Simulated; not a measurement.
# N3Co2Sr, PBE: a self-consistent calculation at fixed positions

Program: an electronic-structure code (development build), plane waves with its own PAW datasets. The cell is a known structure type with other elements put in, at an estimated volume. It was generated, and needn't be a real material.

## Input

Lengths are in Å, energies in eV and positions fractional. Keys for the starting density, mixing and convergence are left out.

```yaml
crystal:
  lattice:
    - [3.96260339, 0.0, 0.0]
    - [1.98130169, -5.82748531, 0.0]
    - [0.0, 0.0, -3.52040945]
  atoms:
    - { symbol: "N", position: [0.5, 0.0, 0.0] }
    - { symbol: Co, position: [0.3342, 0.3316, 0.0] }
    - { symbol: Co, position: [0.6658, 0.6684, 0.0] }
    - { symbol: "N", position: [0.1699, 0.6602, 0.0] }
    - { symbol: "N", position: [0.8301, 0.3398, 0.0] }
    - { symbol: Sr, position: [0.0, 0.0, 0.5] }
kpoints:
  mp_grid: { grid: [5, 3, 5], shift: [0.0, 0.5, 0.5] }
magnetization:
  spin_polarized: false
scf:
  occupations: { method: fermi_dirac }
  lower_state_search: "off"
hamiltonian:
  pseudopotentials: { kind: paw }
  xc: pbe
basis:
  ecutwfc: 420
```

## Result

- Free energy: -14947.2194 eV per cell, -2491.2032 eV per atom (its zero depends on the PAW datasets)
- Energy extrapolated to zero smearing: -14947.0833 eV per cell
- Valence electrons: 59
- k-points at the start of the run: 24
- Spin: not polarised

Electrons near each atom are the smooth valence density's integral over a sphere (radii in Å: N 1.02, Co 1.39, Sr 1.40). The spheres may overlap, only waves up to 11 Å⁻¹ are summed, and the values aren't ionic charges.

| Atom | Electrons |
|---|---|
| N 1 | 4.74 |
| Co 2 | 17.15 |
| Co 3 | 17.15 |
| N 4 | 4.74 |
| N 5 | 4.74 |
| Sr 6 | 8.20 |

Long-wave Fourier components of the smooth valence density, as its integral over the cell times exp(-iG·r), in electrons:

| h k l | d, Å | Re | Im |
|---|---|---|---|
| 0 1 0 | 5.827 | -7.64 | 0.00 |
| 1 0 0 | 3.752 | -8.18 | 0.00 |
| 1 1 0 | 3.752 | -8.18 | 0.00 |
| 0 0 1 | 3.520 | 32.6 | 0.00 |
| 0 1 1 | 3.013 | -17.1 | 0.00 |
| 0 1 -1 | 3.013 | -17.1 | 0.00 |
| 0 2 0 | 2.914 | -7.77 | 0.00 |
| 1 -1 0 | 2.774 | 18.8 | 0.00 |
| 1 2 0 | 2.774 | 18.8 | 0.00 |
| 1 0 1 | 2.567 | -15.4 | 0.00 |
| 1 0 -1 | 2.567 | -15.4 | 0.00 |
| 1 1 1 | 2.567 | -15.4 | 0.00 |
| 1 1 -1 | 2.567 | -15.4 | 0.00 |
| 0 2 1 | 2.245 | -13.6 | 0.00 |

This state isn't known to be the ground state.
